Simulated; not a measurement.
# Cu4GaYb, PBE: a self-consistent calculation at fixed positions

Program: an electronic-structure code (development build), plane waves with its own PAW datasets. The cell is a known structure type with other elements put in, then strained and with its atoms displaced. It was generated, and needn't be a real material.

## Input

Lengths are in Å, energies in eV and positions fractional. Keys for the starting density, mixing and convergence are left out.

```yaml
crystal:
  lattice:
    - [0.203391, 3.394437, 3.521354]
    - [3.562551, 0.069167, 3.655578]
    - [3.567385, 3.533496, 0.064332]
  atoms:
    - { symbol: Cu, position: [0.614389, 0.630892, 0.635039] }
    - { symbol: Cu, position: [0.132536, 0.620089, 0.624871] }
    - { symbol: Cu, position: [0.62275, 0.626957, 0.12093] }
    - { symbol: Cu, position: [0.640192, 0.12757, 0.625086] }
    - { symbol: Ga, position: [0.013631, 0.003768, 0.983249] }
    - { symbol: Yb, position: [0.237905, 0.255152, 0.2526] }
kpoints:
  mp_grid: { grid: [5, 5, 5], shift: [0.0, 0.5, 0.0] }
magnetization:
  spin_polarized: false
scf:
  occupations: { method: fermi_dirac }
  lower_state_search: "off"
hamiltonian:
  pseudopotentials: { kind: paw }
  xc: pbe
basis:
  ecutwfc: 420
```

## Result

- Free energy: -44079.7549 eV per cell, -7346.6258 eV per atom (its zero depends on the PAW datasets)
- Energy extrapolated to zero smearing: -44079.6752 eV per cell
- Valence electrons: 113
- k-points at the start of the run: 63
- Spin: not polarised

Electrons near each atom are the smooth valence density's integral over a sphere (radii in Å: Cu 1.40, Ga 1.40, Yb 1.40). The spheres may overlap, only waves up to 11 Å⁻¹ are summed, and the values aren't ionic charges.

| Atom | Electrons |
|---|---|
| Cu 1 | 18.85 |
| Cu 2 | 18.91 |
| Cu 3 | 18.84 |
| Cu 4 | 18.82 |
| Ga 5 | 11.97 |
| Yb 6 | 22.18 |

Long-wave Fourier components of the smooth valence density, as its integral over the cell times exp(-iG·r), in electrons:

| h k l | d, Å | Re | Im |
|---|---|---|---|
| 1 1 1 | 4.149 | -13.9 | -3.12 |
| 0 0 1 | 4.051 | -11.9 | 6.05 |
| 0 1 0 | 4.035 | -13.1 | 3.73 |
| 1 0 0 | 3.836 | -11.4 | 2.76 |
| 1 1 0 | 3.551 | -5.63 | -1.95 |
| 0 1 1 | 3.454 | -8.98 | 1.74 |
| 1 0 1 | 3.424 | -9.21 | -0.82 |
| 1 2 1 | 2.550 | 23.1 | 2.77 |
| 1 1 2 | 2.510 | 22.7 | -0.13 |
| 0 1 -1 | 2.493 | 22.5 | 0.18 |
| 2 1 1 | 2.438 | 21.9 | -1.01 |
| 1 0 -1 | 2.408 | 21.6 | 1.02 |
| 1 -1 0 | 2.361 | 21.6 | 4.69 |
| 1 2 0 | 2.164 | 25.4 | 27.5 |

This state isn't known to be the ground state.
